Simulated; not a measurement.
# K2SeCl6, r2SCAN: a self-consistent calculation at fixed positions

Program: an electronic-structure code (development build), plane waves with its own PAW datasets. The cell is a known structure type with other elements put in, then strained and with its atoms displaced. It was generated, and needn't be a real material.

## Input

Lengths are in Å, energies in eV and positions fractional. Keys for the starting density, mixing and convergence are left out.

```yaml
crystal:
  lattice:
    - [-0.14243, 5.192935, 5.060235]
    - [5.126697, -0.160179, 5.077984]
    - [4.849311, 4.933299, 0.117206]
  atoms:
    - { symbol: K, position: [0.246355, 0.226364, 0.266783] }
    - { symbol: K, position: [0.732726, 0.790789, 0.74573] }
    - { symbol: Se, position: [0.008106, 0.99254, 0.976768] }
    - { symbol: Cl, position: [0.749925, 0.234665, 0.225985] }
    - { symbol: Cl, position: [0.268614, 0.755286, 0.216993] }
    - { symbol: Cl, position: [0.267644, 0.765805, 0.744936] }
    - { symbol: Cl, position: [0.760295, 0.258173, 0.770875] }
    - { symbol: Cl, position: [0.237765, 0.249599, 0.750573] }
    - { symbol: Cl, position: [0.764526, 0.74106, 0.247296] }
kpoints:
  mp_grid: { grid: [3, 3, 3], shift: [0.0, 0.5, 0.5] }
magnetization:
  spin_polarized: false
scf:
  occupations: { method: fermi_dirac, width: 0.0195 }
  lower_state_search: "off"
hamiltonian:
  pseudopotentials: { kind: paw }
  xc: r2scan
basis:
  ecutwfc: 500
```

## Result

- Free energy: -15075.2439 eV per cell, -1675.0271 eV per atom (its zero depends on the PAW datasets)
- Energy extrapolated to zero smearing: -15075.2439 eV per cell
- Valence electrons: 76
- k-points at the start of the run: 14
- Spin: not polarised

Electrons near each atom are the smooth valence density's integral over a sphere (radii in Å: K 1.40, Se 1.40, Cl 1.28). The spheres may overlap, only waves up to 11 Å⁻¹ are summed, and the values aren't ionic charges.

| Atom | Electrons |
|---|---|
| K 1 | 7.77 |
| K 2 | 7.78 |
| Se 3 | 14.74 |
| Cl 4 | 6.17 |
| Cl 5 | 6.15 |
| Cl 6 | 6.19 |
| Cl 7 | 6.18 |
| Cl 8 | 6.16 |
| Cl 9 | 6.15 |

Long-wave Fourier components of the smooth valence density, as its integral over the cell times exp(-iG·r), in electrons:

| h k l | d, Å | Re | Im |
|---|---|---|---|
| 0 1 0 | 6.024 | 17.7 | 0.49 |
| 1 0 0 | 5.994 | 13.4 | -0.69 |
| 1 1 1 | 5.781 | 17.2 | 1.78 |
| 0 0 1 | 5.603 | 15.4 | 2.02 |
| 1 0 1 | 5.129 | 10.6 | 1.88 |
| 0 1 1 | 5.045 | 10.5 | 3.24 |
| 1 1 0 | 5.008 | 10.4 | -2.54 |
| 1 -1 0 | 3.755 | 14.1 | 0.82 |
| 2 1 1 | 3.622 | 14.4 | 2.77 |
| 1 2 1 | 3.605 | 14.0 | -0.65 |
| 0 1 -1 | 3.546 | 14.0 | -1.58 |
| 1 0 -1 | 3.506 | 13.9 | -0.77 |
| 1 1 2 | 3.457 | 14.6 | 2.22 |
| 2 0 1 | 3.165 | 11.6 | 0.80 |

This state isn't known to be the ground state.
